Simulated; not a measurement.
# Na3N3O3Mo, r2SCANh: a self-consistent calculation at fixed positions

Program: an electronic-structure code (development build), plane waves with its own PAW datasets. The cell is a known structure type with other elements put in, at an estimated volume. It was generated, and needn't be a real material.

## Input

Lengths are in Å, energies in eV and positions fractional. Keys for the starting density, mixing and convergence are left out.

```yaml
crystal:
  lattice:
    - [0.0, -3.168959, 4.55895]
    - [2.677652, -1.694841, -4.55895]
    - [5.756223, 0.0, 0.0]
  atoms:
    - { symbol: Na, position: [0.2275, 0.455, 0.3175] }
    - { symbol: "N", position: [0.8246, 0.9566, 0.6908] }
    - { symbol: "N", position: [0.3526, 0.1772, 0.6908] }
    - { symbol: "N", position: [0.132, 0.4846, 0.6908] }
    - { symbol: O, position: [0.2542, 0.1548, 0.1533] }
    - { symbol: O, position: [0.6919, 0.9461, 0.1533] }
    - { symbol: O, position: [0.9006, 0.5925, 0.1533] }
    - { symbol: Mo, position: [0.0, 0.0, 0.0] }
    - { symbol: Na, position: [0.7349, 0.4698, 0.7953] }
    - { symbol: Na, position: [0.51, 0.02, 0.47] }
kpoints:
  mp_grid: { grid: [3, 3, 2], shift: [0, 0, 0] }
magnetization:
  spin_polarized: false
scf:
  occupations: { method: fermi_dirac, width: 0.0664 }
hamiltonian:
  pseudopotentials: { kind: paw }
  xc: r2scanh
basis:
  ecutwfc: 500
```

## Result

The hybrid ran on the mesh above. Its free energy and density were then corrected to a 4×5×4 mesh, by adding the change that an r2SCAN run showed between the two meshes.

- Free energy: -12283.8599 eV per cell, -1228.3860 eV per atom (its zero depends on the PAW datasets)
- Valence electrons: 74
- k-points at the start of the run: 10
- Spin: not polarised

Electrons near each atom are the smooth valence density's integral over a sphere (radii in Å: Na 1.40, N 1.02, O 0.95, Mo 1.40). The spheres may overlap, only waves up to 11 Å⁻¹ are summed, and the values aren't ionic charges.

| Atom | Electrons |
|---|---|
| Na 1 | 8.56 |
| N 2 | 4.47 |
| N 3 | 4.47 |
| N 4 | 4.46 |
| O 5 | 5.79 |
| O 6 | 5.79 |
| O 7 | 5.79 |
| Mo 8 | 14.59 |
| Na 9 | 8.49 |
| Na 10 | 8.61 |

Long-wave Fourier components of the smooth valence density, as its integral over the cell times exp(-iG·r), in electrons:

| h k l | d, Å | Re | Im |
|---|---|---|---|
| 0 0 1 | 4.781 | 6.50 | -2.72 |
| 1 0 0 | 4.559 | 7.49 | 0.59 |
| 1 -1 0 | 4.559 | 7.49 | -0.59 |
| 0 1 1 | 4.559 | 7.49 | -0.59 |
| 1 0 1 | 3.994 | 7.60 | 7.06 |
| 1 -1 -1 | 3.994 | 7.60 | -7.06 |
| 0 1 0 | 3.994 | 7.60 | -7.06 |
| 1 -1 1 | 2.874 | 21.9 | -6.27 |
| 0 1 2 | 2.874 | 21.9 | -6.27 |
| 1 0 -1 | 2.874 | 21.9 | 6.27 |
| 2 -1 0 | 2.776 | 17.2 | -2.62 |
| 1 1 1 | 2.776 | 17.2 | 2.62 |
| 1 -2 -1 | 2.776 | 17.2 | 2.62 |
| 1 -1 -2 | 2.463 | 0.39 | 4.47 |

This state isn't known to be the ground state.
